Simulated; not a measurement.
# Cu2Ir4S8, r2SCAN: a self-consistent calculation at fixed positions

Program: an electronic-structure code (development build), plane waves with its own PAW datasets. The cell is a slab in vacuum. It was generated, and needn't be a real material.

## Input

Lengths are in Å, energies in eV and positions fractional. Keys for the starting density, mixing and convergence are left out.

```yaml
crystal:
  lattice:
    - [9.780207, 0.0, 0.0]
    - [-4.89904, 11.19732, 0.0]
    - [0.0, 0.0, 18.82040787]
  atoms:
    - { symbol: Cu, position: [0.883464, 0.165553, 0.48757377] }
    - { symbol: Cu, position: [0.984112, 0.859798, 0.5483626] }
    - { symbol: Ir, position: [0.57291, 0.811618, 0.45900566] }
    - { symbol: Ir, position: [0.580933, 0.316466, 0.45645968] }
    - { symbol: Ir, position: [0.423624, 0.010247, 0.52034644] }
    - { symbol: Ir, position: [0.923575, 0.506567, 0.52108584] }
    - { symbol: S, position: [0.328514, 0.305041, 0.46319816] }
    - { symbol: S, position: [0.329604, 0.81187, 0.4700079] }
    - { symbol: S, position: [0.165645, 0.507635, 0.52808577] }
    - { symbol: S, position: [0.669878, 0.004859, 0.52649077] }
    - { symbol: S, position: [0.825854, 0.328856, 0.45321212] }
    - { symbol: S, position: [0.18387, 0.017865, 0.51652556] }
    - { symbol: S, position: [0.683848, 0.511119, 0.51151198] }
    - { symbol: S, position: [0.812234, 0.815174, 0.4516374] }
kpoints:
  mp_grid: { grid: [2, 2, 1], shift: [0.5, 0.0, 0.0] }
magnetization:
  spin_polarized: false
scf:
  occupations: { method: fermi_dirac }
  lower_state_search: "off"
hamiltonian:
  pseudopotentials: { kind: paw }
  xc: r2scan
efield:
  axis: 3
  dipole_correction: true
basis:
  ecutwfc: 500
```

## Result

- Free energy: -68289.0186 eV per cell, -4877.7870 eV per atom (its zero depends on the PAW datasets)
- Energy extrapolated to zero smearing: -68288.7687 eV per cell
- Valence electrons: 154
- k-points at the start of the run: 2
- Spin: not polarised

Electrons near each atom are the smooth valence density's integral over a sphere (radii in Å: Cu 1.40, Ir 1.40, S 1.32). The spheres may overlap, only waves up to 11 Å⁻¹ are summed, and the values aren't ionic charges.

| Atom | Electrons |
|---|---|
| Cu 1 | 18.12 |
| Cu 2 | 18.23 |
| Ir 3 | 15.64 |
| Ir 4 | 15.65 |
| Ir 5 | 15.62 |
| Ir 6 | 15.70 |
| S 7 | 4.97 |
| S 8 | 5.14 |
| S 9 | 5.02 |
| S 10 | 5.20 |
| S 11 | 5.32 |
| S 12 | 5.19 |
| S 13 | 5.16 |
| S 14 | 5.18 |

Long-wave Fourier components of the smooth valence density, as its integral over the cell times exp(-iG·r), in electrons:

| h k l | d, Å | Re | Im |
|---|---|---|---|
| 0 0 1 | 18.820 | -148 | -3.19 |
| 0 1 0 | 11.197 | 20.4 | -1.89 |
| 0 1 1 | 9.623 | -25.3 | 5.48 |
| 0 1 -1 | 9.623 | -14.1 | -0.75 |
| 0 0 2 | 9.410 | 132 | 5.42 |
| 1 -1 0 | 8.965 | -18.8 | -11.6 |
| 1 0 0 | 8.960 | 3.01 | 29.0 |
| 1 -1 1 | 8.094 | 24.9 | 10.6 |
| 1 -1 -1 | 8.094 | 12.7 | 10.8 |
| 1 0 1 | 8.090 | 2.10 | -16.4 |
| 1 0 -1 | 8.090 | -8.54 | -39.2 |
| 0 1 2 | 7.204 | 28.5 | -9.47 |
| 0 1 -2 | 7.204 | 7.37 | 2.01 |
| 1 -1 2 | 6.491 | -30.3 | -8.11 |

This state isn't known to be the ground state.
